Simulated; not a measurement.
# Nb2Sb2Se2, PBEsol: a self-consistent calculation at fixed positions

Program: an electronic-structure code (development build), plane waves with its own PAW datasets. The cell is a known structure type with other elements put in, then strained and with its atoms displaced. It was generated, and needn't be a real material.

## Input

Lengths are in Å, energies in eV and positions fractional. Keys for the starting density, mixing and convergence are left out.

```yaml
crystal:
  lattice:
    - [0.001079, -0.002611, 4.97575]
    - [3.574515, -0.00281, 0.000775]
    - [1.781714, 6.358919, -2.490826]
  atoms:
    - { symbol: Nb, position: [0.625706, 0.872306, 0.271349], spin: 1, spin_axis: [0.65132, 0.50567, 0.56576] }
    - { symbol: Nb, position: [0.356667, 0.152752, 0.742581], spin: 1, spin_axis: [-0.82625, 0.47872, -0.29689] }
    - { symbol: Sb, position: [0.192381, 0.476607, 0.9859] }
    - { symbol: Sb, position: [0.729183, 0.424051, 0.997976] }
    - { symbol: Se, position: [0.186999, 0.821606, 0.414773] }
    - { symbol: Se, position: [0.76744, 0.257688, 0.56563] }
kpoints:
  mp_grid: { grid: [4, 5, 3], shift: [0.0, 0.5, 0.0] }
magnetization:
  noncollinear: true
  spin_orbit: false
scf:
  occupations: { method: fermi_dirac }
hamiltonian:
  pseudopotentials: { kind: paw }
  xc: pbesol
basis:
  ecutwfc: 420
```

## Result

- Free energy: -32655.3468 eV per cell, -5442.5578 eV per atom (its zero depends on the PAW datasets)
- Energy extrapolated to zero smearing: -32655.2801 eV per cell
- Valence electrons: 88
- k-points at the start of the run: 31
- Spin: spinor wavefunctions, with every site's spin moment under 0.01 μB

Electrons near each atom are the smooth valence density's integral over a sphere (radii in Å: Nb 1.40, Sb 1.40, Se 1.40). The spheres may overlap, only waves up to 11 Å⁻¹ are summed, and the values aren't ionic charges.

| Atom | Electrons |
|---|---|
| Nb 1 | 11.56 |
| Nb 2 | 11.57 |
| Sb 3 | 13.66 |
| Sb 4 | 13.84 |
| Se 5 | 15.19 |
| Se 6 | 15.25 |

Long-wave Fourier components of the smooth valence density, as its integral over the cell times exp(-iG·r), in electrons:

| h k l | d, Å | Re | Im |
|---|---|---|---|
| 0 0 1 | 6.359 | -1.70 | -0.18 |
| 1 0 -1 | 4.635 | -5.61 | -0.47 |
| 1 0 0 | 4.632 | -3.61 | 0.89 |
| 0 1 0 | 3.443 | -4.06 | -7.96 |
| 0 1 1 | 3.440 | -1.01 | -9.53 |
| 1 0 -2 | 3.229 | -2.51 | 1.48 |
| 1 0 1 | 3.225 | -0.32 | -2.13 |
| 0 0 2 | 3.179 | 17.4 | 4.79 |
| 1 1 0 | 2.904 | 8.80 | -1.42 |
| 1 -1 -1 | 2.902 | 3.12 | 5.02 |
| 0 1 -1 | 2.735 | -37.6 | 0.06 |
| 0 1 2 | 2.731 | -37.7 | -3.26 |
| 1 1 -1 | 2.643 | -15.3 | 3.76 |
| 1 -1 0 | 2.641 | -19.1 | -6.34 |

This state isn't known to be the ground state.
